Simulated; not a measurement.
# Sc2CsSe6, r2SCAN with spin-orbit coupling: a self-consistent calculation at fixed positions

Program: an electronic-structure code (development build), plane waves with its own PAW datasets. The cell is a known structure type with other elements put in, then strained and with its atoms displaced. It was generated, and needn't be a real material.

## Input

Lengths are in Å, energies in eV and positions fractional. Keys for the starting density, mixing and convergence are left out.

```yaml
crystal:
  lattice:
    - [0.165469, 5.226944, 0.036827]
    - [3.94495, 0.120834, 0.070576]
    - [1.866685, 2.602052, -10.986126]
  atoms:
    - { symbol: Sc, position: [0.290753, 0.813754, 0.377744] }
    - { symbol: Sc, position: [0.663298, 0.130883, 0.670534] }
    - { symbol: Cs, position: [0.991018, 0.982579, 0.01803] }
    - { symbol: Se, position: [0.268681, 0.123771, 0.564558] }
    - { symbol: Se, position: [0.770935, 0.725311, 0.469571] }
    - { symbol: Se, position: [0.608517, 0.450079, 0.192751] }
    - { symbol: Se, position: [0.159702, 0.347569, 0.186511] }
    - { symbol: Se, position: [0.369924, 0.623157, 0.814681] }
    - { symbol: Se, position: [0.866436, 0.605752, 0.792046] }
kpoints:
  mp_grid: { grid: [4, 5, 2], shift: [0.0, 0.0, 0.0] }
magnetization:
  noncollinear: true
  spin_orbit: true
scf:
  occupations: { method: fermi_dirac }
hamiltonian:
  pseudopotentials: { kind: paw_fr }
  xc: r2scan
basis:
  ecutwfc: 500
```

## Result

- Free energy: -42811.0929 eV per cell, -4756.7881 eV per atom (its zero depends on the PAW datasets)
- Energy extrapolated to zero smearing: -42811.0142 eV per cell
- Valence electrons: 127
- k-points at the start of the run: 22
- Spin: spinor wavefunctions, with every site's spin moment under 0.01 μB

Electrons near each atom are the smooth valence density's integral over a sphere (radii in Å: Sc 1.40, Cs 1.40, Se 1.40). The spheres may overlap, only waves up to 11 Å⁻¹ are summed, and the values aren't ionic charges.

| Atom | Electrons |
|---|---|
| Sc 1 | 9.32 |
| Sc 2 | 9.46 |
| Cs 3 | 6.81 |
| Se 4 | 15.02 |
| Se 5 | 15.00 |
| Se 6 | 15.02 |
| Se 7 | 15.05 |
| Se 8 | 15.06 |
| Se 9 | 15.06 |

Long-wave Fourier components of the smooth valence density, as its integral over the cell times exp(-iG·r), in electrons:

| h k l | d, Å | Re | Im |
|---|---|---|---|
| 0 0 1 | 11.034 | -12.1 | 4.57 |
| 0 0 2 | 5.517 | -17.8 | -7.01 |
| 1 0 0 | 5.093 | -4.06 | -3.31 |
| 1 0 1 | 5.066 | -0.35 | -1.50 |
| 1 0 -1 | 4.281 | 12.8 | -0.39 |
| 1 0 2 | 4.233 | 7.55 | 0.69 |
| 0 1 0 | 3.899 | -18.3 | 7.93 |
| 0 1 1 | 3.853 | -32.4 | 0.07 |
| 0 0 3 | 3.678 | -40.7 | -5.03 |
| 0 1 -1 | 3.522 | -6.34 | -11.1 |
| 0 1 2 | 3.423 | -7.55 | -1.46 |
| 1 0 -2 | 3.390 | 8.87 | -2.47 |
| 1 0 3 | 3.350 | 18.2 | -5.99 |
| 1 1 1 | 3.241 | 11.6 | 2.00 |

This state isn't known to be the ground state.
